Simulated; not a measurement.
# HCl6, PBE: a self-consistent calculation at fixed positions

Program: an electronic-structure code (development build), plane waves with its own PAW datasets. The cell is a known structure type with other elements put in, then strained and with its atoms displaced. It was generated, and needn't be a real material.

## Input

Lengths are in Å, energies in eV and positions fractional. Keys for the starting density, mixing and convergence are left out.

```yaml
crystal:
  lattice:
    - [2.805394, 4.811802, 0.012095]
    - [-3.029506, 4.941193, 0.10224]
    - [-3.037128, 1.750478, 5.575283]
  atoms:
    - { symbol: H, position: [0.988694, 0.082878, 0.957649] }
    - { symbol: Cl, position: [0.361126, 0.815305, 0.231599] }
    - { symbol: Cl, position: [0.749365, 0.17252, 0.238812] }
    - { symbol: Cl, position: [0.044858, 0.524816, 0.301367] }
    - { symbol: Cl, position: [0.563284, 0.156181, 0.751341] }
    - { symbol: Cl, position: [0.200979, 0.895626, 0.679857] }
    - { symbol: Cl, position: [0.920892, 0.468962, 0.77626] }
kpoints:
  mp_grid: { grid: [4, 4, 3], shift: [0.0, 0.0, 0.5] }
magnetization:
  spin_polarized: false
scf:
  occupations: { method: fermi_dirac }
  lower_state_search: "off"
hamiltonian:
  pseudopotentials: { kind: paw }
  xc: pbe
basis:
  ecutwfc: 420
```

## Result

- Free energy: -6487.7584 eV per cell, -926.8226 eV per atom (its zero depends on the PAW datasets)
- Energy extrapolated to zero smearing: -6487.5303 eV per cell
- Valence electrons: 43
- k-points at the start of the run: 26
- Spin: not polarised

Electrons near each atom are the smooth valence density's integral over a sphere (radii in Å: H 0.66, Cl 1.28). The spheres may overlap, only waves up to 11 Å⁻¹ are summed, and the values aren't ionic charges.

| Atom | Electrons |
|---|---|
| H 1 | 0.41 |
| Cl 2 | 5.90 |
| Cl 3 | 5.88 |
| Cl 4 | 5.85 |
| Cl 5 | 5.88 |
| Cl 6 | 5.87 |
| Cl 7 | 5.95 |

Long-wave Fourier components of the smooth valence density, as its integral over the cell times exp(-iG·r), in electrons:

| h k l | d, Å | Re | Im |
|---|---|---|---|
| 0 0 1 | 5.508 | -1.42 | -0.03 |
| 0 1 1 | 4.928 | 3.59 | 0.19 |
| 1 0 0 | 4.686 | 3.60 | -0.63 |
| 1 1 0 | 4.646 | 2.07 | -1.50 |
| 0 1 0 | 4.271 | 1.77 | -1.49 |
| 1 0 -1 | 4.245 | -1.03 | 2.81 |
| 1 1 1 | 4.237 | 0.94 | -3.68 |
| 0 1 2 | 3.271 | 1.79 | -4.42 |
| 1 0 1 | 3.139 | -0.91 | 2.01 |
| 1 1 -1 | 3.118 | -0.50 | 1.82 |
| 1 -1 -1 | 2.914 | -7.46 | -0.84 |
| 1 2 1 | 2.893 | -9.20 | -0.70 |
| 2 1 0 | 2.785 | -8.91 | -3.55 |
| 1 1 2 | 2.763 | -2.16 | -4.83 |

This state isn't known to be the ground state.
